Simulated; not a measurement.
# CsCrAs2S7, r2SCAN: a self-consistent calculation at fixed positions

Program: an electronic-structure code (development build), plane waves with its own PAW datasets. The cell is a known structure type with other elements put in, then strained and with its atoms displaced. It was generated, and needn't be a real material.

## Input

Lengths are in Å, energies in eV and positions fractional. Keys for the starting density, mixing and convergence are left out.

```yaml
crystal:
  lattice:
    - [4.35719, 4.855727, 0.107129]
    - [4.366095, -4.863737, -0.024357]
    - [0.839156, -0.092998, -6.524156]
  atoms:
    - { symbol: Cs, position: [0.889937, 0.109786, 0.0262] }
    - { symbol: Cr, position: [0.444559, 0.525828, 0.502289] }
    - { symbol: As, position: [0.936659, 0.671505, 0.585829] }
    - { symbol: As, position: [0.362231, 0.082195, 0.411938] }
    - { symbol: S, position: [0.664766, 0.643594, 0.783004] }
    - { symbol: S, position: [0.363102, 0.33099, 0.247076] }
    - { symbol: S, position: [0.820668, 0.530763, 0.352329] }
    - { symbol: S, position: [0.474361, 0.163771, 0.652204] }
    - { symbol: S, position: [0.189095, 0.550488, 0.700449] }
    - { symbol: S, position: [0.462194, 0.83874, 0.289914] }
    - { symbol: S, position: [0.003933, 0.988664, 0.482359] }
kpoints:
  mp_grid: { grid: [3, 3, 3], shift: [0.5, 0.0, 0.0] }
magnetization:
  spin_polarized: false
scf:
  occupations: { method: fermi_dirac, width: 0.0545 }
  lower_state_search: "off"
hamiltonian:
  pseudopotentials: { kind: paw }
  xc: r2scan
basis:
  ecutwfc: 500
```

## Result

- Free energy: -25138.9224 eV per cell, -2285.3566 eV per atom (its zero depends on the PAW datasets)
- Energy extrapolated to zero smearing: -25138.8821 eV per cell
- Valence electrons: 95
- k-points at the start of the run: 14
- Spin: not polarised

Electrons near each atom are the smooth valence density's integral over a sphere (radii in Å: Cs 1.40, Cr 1.40, As 1.40, S 1.32). The spheres may overlap, only waves up to 11 Å⁻¹ are summed, and the values aren't ionic charges.

| Atom | Electrons |
|---|---|
| Cs 1 | 6.69 |
| Cr 2 | 13.72 |
| As 3 | 15.19 |
| As 4 | 15.72 |
| S 5 | 5.40 |
| S 6 | 5.92 |
| S 7 | 5.56 |
| S 8 | 5.80 |
| S 9 | 5.68 |
| S 10 | 5.62 |
| S 11 | 5.52 |

Long-wave Fourier components of the smooth valence density, as its integral over the cell times exp(-iG·r), in electrons:

| h k l | d, Å | Re | Im |
|---|---|---|---|
| 0 0 1 | 6.530 | -41.5 | -1.77 |
| 1 0 0 | 6.471 | -9.59 | -6.59 |
| 0 1 0 | 6.461 | -6.87 | 5.31 |
| 0 1 1 | 4.859 | -1.78 | -20.3 |
| 1 -1 0 | 4.858 | 12.0 | -17.1 |
| 1 0 1 | 4.766 | 2.13 | 21.6 |
| 1 0 -1 | 4.444 | 16.0 | 1.57 |
| 0 1 -1 | 4.366 | 18.3 | 2.57 |
| 1 1 0 | 4.331 | -9.91 | 5.69 |
| 1 -1 -1 | 3.950 | -5.95 | 21.4 |
| 1 -1 1 | 3.847 | -5.88 | 21.2 |
| 1 1 1 | 3.824 | -0.73 | -4.93 |
| 1 1 -1 | 3.428 | 18.1 | -6.16 |
| 0 0 2 | 3.265 | 13.1 | 0.21 |

This state isn't known to be the ground state.
